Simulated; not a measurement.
# Sn4YLi, PBE: a self-consistent calculation at fixed positions

Program: an electronic-structure code (development build), plane waves with its own PAW datasets. The cell is a known structure type with other elements put in, then strained and with its atoms displaced. It was generated, and needn't be a real material.

## Input

Lengths are in Å, energies in eV and positions fractional. Keys for the starting density, mixing and convergence are left out.

```yaml
crystal:
  lattice:
    - [4.760724, 0.130484, -0.025874]
    - [-2.267359, 4.101609, 0.039085]
    - [-0.041187, 0.048062, 7.655047]
  atoms:
    - { symbol: Sn, position: [0.668647, 0.320676, 0.236323] }
    - { symbol: Sn, position: [0.654141, 0.325346, 0.788548] }
    - { symbol: Sn, position: [0.331459, 0.65507, 0.323342] }
    - { symbol: Sn, position: [0.34618, 0.663529, 0.682666] }
    - { symbol: "Y", position: [0.013792, 0.997409, 0.999809] }
    - { symbol: Li, position: [0.030499, 0.014256, 0.509669] }
kpoints:
  mp_grid: { grid: [4, 4, 3], shift: [0.0, 0.5, 0.5] }
magnetization:
  spin_polarized: false
scf:
  occupations: { method: gaussian, width: 0.1819 }
  lower_state_search: "off"
hamiltonian:
  pseudopotentials: { kind: paw }
  xc: pbe
basis:
  ecutwfc: 420
```

## Result

- Free energy: -28150.4624 eV per cell, -4691.7437 eV per atom (its zero depends on the PAW datasets)
- Energy extrapolated to zero smearing: -28150.4323 eV per cell
- Valence electrons: 70
- k-points at the start of the run: 24
- Spin: not polarised

Electrons near each atom are the smooth valence density's integral over a sphere (radii in Å: Sn 1.40, Y 1.40, Li 1.40). The spheres may overlap, only waves up to 11 Å⁻¹ are summed, and the values aren't ionic charges.

| Atom | Electrons |
|---|---|
| Sn 1 | 12.34 |
| Sn 2 | 12.36 |
| Sn 3 | 12.38 |
| Sn 4 | 12.37 |
| Y 5 | 8.81 |
| Li 6 | 2.54 |

Long-wave Fourier components of the smooth valence density, as its integral over the cell times exp(-iG·r), in electrons:

| h k l | d, Å | Re | Im |
|---|---|---|---|
| 0 0 1 | 7.654 | 0.14 | 0.06 |
| 1 0 0 | 4.230 | -12.6 | -1.00 |
| 0 1 0 | 4.162 | -11.0 | -1.26 |
| 1 -1 0 | 4.035 | -10.3 | 0.16 |
| 0 0 2 | 3.827 | -22.0 | 3.13 |
| 1 0 -1 | 3.708 | 6.59 | 10.6 |
| 1 0 1 | 3.697 | 7.36 | 8.14 |
| 0 1 1 | 3.676 | 6.66 | -9.04 |
| 0 1 -1 | 3.637 | 7.98 | -9.57 |
| 1 -1 -1 | 3.593 | 5.99 | -11.8 |
| 1 -1 1 | 3.546 | 6.14 | -8.80 |
| 1 0 -2 | 2.843 | 20.6 | -3.42 |
| 0 1 2 | 2.836 | 20.1 | 2.88 |
| 1 0 2 | 2.833 | 18.0 | -6.04 |

This state isn't known to be the ground state.
